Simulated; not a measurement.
# Dy2Mg6, PBE +U: a self-consistent calculation at fixed positions

Program: an electronic-structure code (development build), plane waves with its own PAW datasets. The cell matches entry 1540879 of the Crystallography Open Database, at 1.029 times its volume per atom.

## Input

Lengths are in Å, energies in eV and positions fractional. Keys for the starting density, mixing and convergence are left out.

```yaml
crystal:
  lattice:
    - [0.0, 3.68278432, 3.68278432]
    - [7.36556865, 0.0, 7.36556865]
    - [3.68278432, 3.68278432, 0.0]
  atoms:
    - { symbol: Dy, position: [0.0, 0.0, 0.0], spin: 5.0 }
    - { symbol: Dy, position: [0.0, 0.5, 0.0], spin: -5.0 }
    - { symbol: Mg, position: [0.25, 0.125, 0.25] }
    - { symbol: Mg, position: [0.25, 0.625, 0.25] }
    - { symbol: Mg, position: [0.75, 0.375, 0.75] }
    - { symbol: Mg, position: [0.75, 0.875, 0.75] }
    - { symbol: Mg, position: [0.5, 0.25, 0.5] }
    - { symbol: Mg, position: [0.5, 0.75, 0.5] }
kpoints:
  mp_grid: { grid: [4, 2, 4], shift: [0.0, 0.5, 0.0] }
magnetization:
  spin_polarized: true
scf:
  occupations: { method: gaussian, width: 0.0134 }
hamiltonian:
  pseudopotentials: { kind: paw }
  xc: pbe
  hubbard: { projectors: atomic, sites: [{ species: Dy, l: f, u_eff: 5.11 }] }
basis:
  ecutwfc: 420
```

## Result

- Free energy: -32752.8550 eV per cell, -4094.1069 eV per atom (its zero depends on the PAW datasets)
- Energy extrapolated to zero smearing: -32752.8537 eV per cell
- Valence electrons: 100
- k-points at the start of the run: 16 (the crystal's symmetry wasn't imposed)
- Spin: collinear
- Total spin moment of the cell: about 0.0 μB

Electrons near each atom are the smooth valence density's integral over a sphere (radii in Å: Dy 1.40, Mg 1.40). The spheres may overlap, only waves up to 11 Å⁻¹ are summed, and the values aren't ionic charges. The spin moments are the program's own, from other spheres that don't overlap.

| Atom | Electrons | Spin moment, μB |
|---|---|---|
| Dy 1 | 17.69 | 5.20 |
| Dy 2 | 17.69 | -5.20 |
| Mg 3 | 8.93 | 0.01 |
| Mg 4 | 8.93 | -0.01 |
| Mg 5 | 8.93 | -0.01 |
| Mg 6 | 8.93 | 0.01 |
| Mg 7 | 8.84 | 0.00 |
| Mg 8 | 8.84 | 0.00 |

Long-wave Fourier components of the smooth valence density, as its integral over the cell times exp(-iG·r), in electrons:

| h k l | d, Å | Re | Im |
|---|---|---|---|
| 0 2 0 | 4.253 | 14.1 | 0.00 |
| 1 2 1 | 4.253 | 14.2 | 0.00 |
| 0 0 1 | 4.253 | 14.2 | 0.00 |
| 1 0 0 | 4.253 | 14.2 | 0.00 |
| 1 2 0 | 3.683 | 12.8 | 0.00 |
| 0 2 1 | 3.683 | 12.8 | 0.00 |
| 1 0 1 | 3.683 | 12.8 | 0.00 |
| 1 4 1 | 2.604 | 61.8 | 0.00 |
| 0 2 -1 | 2.604 | 61.8 | 0.00 |
| 1 -2 0 | 2.604 | 61.8 | 0.00 |
| 2 2 1 | 2.604 | 61.9 | 0.00 |
| 1 0 -1 | 2.604 | 61.9 | 0.00 |
| 1 2 2 | 2.604 | 61.9 | 0.00 |
| 0 4 1 | 2.221 | 7.10 | 0.00 |

This state isn't known to be the ground state. An open f shell has many self-consistent states, and a run often ends in a higher one.
